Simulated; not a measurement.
# Tb2Te2, r2SCAN: a self-consistent calculation at fixed positions

Program: an electronic-structure code (development build), plane waves with its own PAW datasets. The cell matches entry 1527629 of the Crystallography Open Database, at 0.990 times its volume per atom.

## Input

Lengths are in Å, energies in eV and positions fractional. Keys for the starting density, mixing and convergence are left out.

```yaml
crystal:
  lattice:
    - [3.05779423, 3.05779423, 6.11558847]
    - [6.11558847, 3.05779423, 3.05779423]
    - [3.05779423, 6.11558847, 3.05779423]
  atoms:
    - { symbol: Tb, position: [0.0, 0.0, 0.0], spin: 6.0 }
    - { symbol: Tb, position: [0.5, 0.5, 0.5], spin: -6.0 }
    - { symbol: Te, position: [0.25, 0.25, 0.25] }
    - { symbol: Te, position: [0.75, 0.75, 0.75] }
kpoints:
  mp_grid: { grid: [5, 5, 5], shift: [0.0, 0.0, 0.0] }
magnetization:
  spin_polarized: true
scf:
  occupations: { method: gaussian, width: 0.0204 }
hamiltonian:
  pseudopotentials: { kind: paw }
  xc: r2scan
basis:
  ecutwfc: 500
```

## Result

- Free energy: -33909.9092 eV per cell, -8477.4773 eV per atom (its zero depends on the PAW datasets)
- Energy extrapolated to zero smearing: -33909.9081 eV per cell
- Valence electrons: 70
- k-points at the start of the run: 63 (the crystal's symmetry wasn't imposed)
- Spin: collinear
- Total spin moment of the cell: about 0.0 μB

Electrons near each atom are the smooth valence density's integral over a sphere (radii in Å: Tb 1.40, Te 1.40). The spheres may overlap, only waves up to 11 Å⁻¹ are summed, and the values aren't ionic charges. The spin moments are the program's own, from other spheres that don't overlap.

| Atom | Electrons | Spin moment, μB |
|---|---|---|
| Tb 1 | 16.78 | 5.84 |
| Tb 2 | 16.78 | -5.84 |
| Te 3 | 14.36 | 0.00 |
| Te 4 | 14.36 | 0.00 |

Long-wave Fourier components of the smooth valence density, as its integral over the cell times exp(-iG·r), in electrons:

| h k l | d, Å | Re | Im |
|---|---|---|---|
| 1 0 1 | 3.531 | 4.34 | 0.00 |
| 0 1 1 | 3.531 | 4.34 | 0.00 |
| 1 1 0 | 3.531 | 4.34 | 0.00 |
| 2 2 2 | 3.531 | 4.36 | 0.00 |
| 1 2 1 | 3.058 | 42.5 | 0.00 |
| 1 1 2 | 3.058 | 42.5 | 0.00 |
| 2 1 1 | 3.058 | 42.5 | 0.00 |
| 0 1 -1 | 2.162 | 30.1 | 0.00 |
| 1 -1 0 | 2.162 | 30.1 | 0.00 |
| 1 0 -1 | 2.162 | 30.1 | 0.00 |
| 2 3 3 | 2.162 | 30.1 | 0.00 |
| 3 3 2 | 2.162 | 30.1 | 0.00 |
| 3 2 3 | 2.162 | 30.1 | 0.00 |
| 0 2 0 | 1.844 | 3.13 | 0.00 |

This state isn't known to be the ground state. An open f shell has many self-consistent states, and a run often ends in a higher one.
